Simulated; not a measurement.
# Zr12In4, a composed functional: a self-consistent calculation at fixed positions

Program: an electronic-structure code (development build), plane waves with its own PAW datasets. The cell is a slab in vacuum. It was generated, and needn't be a real material.

## Input

Lengths are in Å, energies in eV and positions fractional. Keys for the starting density, mixing and convergence are left out.

```yaml
crystal:
  lattice:
    - [4.493303, 0.0, 0.0]
    - [0.058319, -4.440024, 0.0]
    - [0.0, 0.0, 25.471424]
  atoms:
    - { symbol: Zr, position: [0.471225, 0.991374, 0.130367] }
    - { symbol: Zr, position: [0.481623, 0.055763, 0.303292] }
    - { symbol: Zr, position: [0.454635, 0.048911, 0.476667] }
    - { symbol: Zr, position: [0.456159, 0.098233, 0.649427] }
    - { symbol: Zr, position: [0.988473, 0.530514, 0.128579] }
    - { symbol: Zr, position: [0.979014, 0.568095, 0.301464] }
    - { symbol: Zr, position: [0.962643, 0.582884, 0.473227] }
    - { symbol: Zr, position: [0.957733, 0.578207, 0.650639] }
    - { symbol: Zr, position: [0.520736, 0.481205, 0.041688] }
    - { symbol: Zr, position: [0.464669, 0.53674, 0.218069] }
    - { symbol: Zr, position: [0.469148, 0.587398, 0.389724] }
    - { symbol: Zr, position: [0.478809, 0.609421, 0.562407] }
    - { symbol: In, position: [0.99117, 0.039796, 0.043143] }
    - { symbol: In, position: [0.997249, 0.023749, 0.214558] }
    - { symbol: In, position: [0.943969, 0.03524, 0.393498] }
    - { symbol: In, position: [0.932516, 0.07123, 0.564413] }
kpoints:
  mp_grid: { grid: [4, 4, 1], shift: [0.0, 0.0, 0.0] }
magnetization:
  spin_polarized: false
scf:
  occupations: { method: methfessel_paxton, width: 0.0501 }
  lower_state_search: "off"
hamiltonian:
  pseudopotentials: { kind: paw }
  xc: { exchange: r2scan, correlation: pbe }
basis:
  ecutwfc: 500
```

## Result

- Free energy: -72778.4659 eV per cell, -4548.6541 eV per atom (its zero depends on the PAW datasets)
- Energy extrapolated to zero smearing: -72778.4655 eV per cell
- Valence electrons: 196
- k-points at the start of the run: 10
- Spin: not polarised

Electrons near each atom are the smooth valence density's integral over a sphere (radii in Å: Zr 1.40, In 1.40). The spheres may overlap, only waves up to 11 Å⁻¹ are summed, and the values aren't ionic charges.

| Atom | Electrons |
|---|---|
| Zr 1 | 10.05 |
| Zr 2 | 10.05 |
| Zr 3 | 10.09 |
| Zr 4 | 9.93 |
| Zr 5 | 10.04 |
| Zr 6 | 10.05 |
| Zr 7 | 10.09 |
| Zr 8 | 9.92 |
| Zr 9 | 9.87 |
| Zr 10 | 10.09 |
| Zr 11 | 10.08 |
| Zr 12 | 10.06 |
| In 13 | 11.56 |
| In 14 | 11.69 |
| In 15 | 11.72 |
| In 16 | 11.67 |

Long-wave Fourier components of the smooth valence density, as its integral over the cell times exp(-iG·r), in electrons:

| h k l | d, Å | Re | Im |
|---|---|---|---|
| 0 0 1 | 25.471 | -41.7 | -60.9 |
| 0 0 2 | 12.736 | 15.9 | -39.4 |
| 0 0 3 | 8.491 | 7.06 | -2.30 |
| 0 0 4 | 6.368 | -10.7 | -9.08 |
| 0 0 5 | 5.094 | 6.77 | -21.1 |
| 1 0 0 | 4.493 | 5.21 | 3.50 |
| 0 1 0 | 4.440 | 8.46 | 3.83 |
| 1 0 1 | 4.425 | -0.92 | -5.38 |
| 1 0 -1 | 4.425 | 2.76 | -0.80 |
| 0 1 1 | 4.374 | 0.84 | -8.84 |
| 0 1 -1 | 4.374 | -6.77 | -2.83 |
| 0 0 6 | 4.245 | 2.31 | -7.08 |
| 1 0 2 | 4.237 | 0.58 | 3.42 |
| 1 0 -2 | 4.237 | 1.35 | 6.48 |

This state isn't known to be the ground state.
